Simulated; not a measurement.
# Ag2Zn2N2H6F, PBE: a self-consistent calculation at fixed positions

Program: an electronic-structure code (development build), plane waves with its own PAW datasets. The cell is a crystal's, with a point defect. It was generated, and needn't be a real material.

## Input

Lengths are in Å, energies in eV and positions fractional. Keys for the starting density, mixing and convergence are left out.

```yaml
crystal:
  lattice:
    - [3.90153, 0.055947, -0.025457]
    - [0.078361, 5.463916, 0.028251]
    - [-0.867068, 0.020371, 6.209115]
  atoms:
    - { symbol: Ag, position: [0.669737, 0.237538, 0.036317] }
    - { symbol: Ag, position: [0.34842, 0.734404, 0.973461] }
    - { symbol: Zn, position: [0.04537, 0.260846, 0.777979] }
    - { symbol: Zn, position: [0.94128, 0.724569, 0.228981] }
    - { symbol: "N", position: [0.46446, 0.260605, 0.306362] }
    - { symbol: "N", position: [0.543381, 0.751456, 0.66963] }
    - { symbol: H, position: [0.627472, 0.242538, 0.451526] }
    - { symbol: H, position: [0.351173, 0.756435, 0.536193] }
    - { symbol: H, position: [0.355846, 0.401136, 0.328791] }
    - { symbol: H, position: [0.640621, 0.907913, 0.673329] }
    - { symbol: H, position: [0.665496, 0.59057, 0.691378] }
    - { symbol: H, position: [0.324566, 0.103304, 0.327854] }
    - { symbol: F, position: [0.030527, 0.236391, 0.381919] }
kpoints:
  mp_grid: { grid: [5, 4, 3], shift: [0.5, 0.0, 0.0] }
magnetization:
  spin_polarized: false
scf:
  occupations: { method: fermi_dirac }
  lower_state_search: "off"
hamiltonian:
  pseudopotentials: { kind: paw }
  xc: pbe
basis:
  ecutwfc: 420
```

## Result

- Free energy: -23485.0642 eV per cell, -1806.5434 eV per atom (its zero depends on the PAW datasets)
- Energy extrapolated to zero smearing: -23485.0316 eV per cell
- Valence electrons: 85
- k-points at the start of the run: 31
- Spin: not polarised

Electrons near each atom are the smooth valence density's integral over a sphere (radii in Å: Ag 1.40, Zn 1.40, N 1.02, H 0.66, F 0.96). The spheres may overlap, only waves up to 11 Å⁻¹ are summed, and the values aren't ionic charges.

| Atom | Electrons |
|---|---|
| Ag 1 | 18.35 |
| Ag 2 | 18.19 |
| Zn 3 | 11.16 |
| Zn 4 | 11.13 |
| N 5 | 5.73 |
| N 6 | 5.59 |
| H 7 | 0.96 |
| H 8 | 0.93 |
| H 9 | 1.28 |
| H 10 | 1.10 |
| H 11 | 1.01 |
| H 12 | 0.94 |
| F 13 | 6.78 |

Long-wave Fourier components of the smooth valence density, as its integral over the cell times exp(-iG·r), in electrons:

| h k l | d, Å | Re | Im |
|---|---|---|---|
| 0 0 1 | 6.203 | 25.1 | -5.95 |
| 0 1 0 | 5.462 | -2.37 | -6.79 |
| 0 1 1 | 4.121 | -1.29 | 4.08 |
| 0 1 -1 | 4.078 | -0.83 | 3.49 |
| 1 0 0 | 3.859 | -1.93 | 0.60 |
| 1 0 -1 | 3.513 | -17.9 | 4.64 |
| 1 1 0 | 3.197 | 12.8 | -5.48 |
| 1 -1 0 | 3.108 | -14.3 | 8.39 |
| 0 0 2 | 3.102 | 3.04 | 4.43 |
| 1 0 1 | 3.083 | -4.95 | -1.78 |
| 1 1 -1 | 2.984 | -0.12 | 3.76 |
| 1 -1 -1 | 2.927 | 0.55 | -0.61 |
| 0 2 0 | 2.731 | -50.6 | -5.89 |
| 1 1 1 | 2.719 | 38.7 | 4.98 |

This state isn't known to be the ground state.
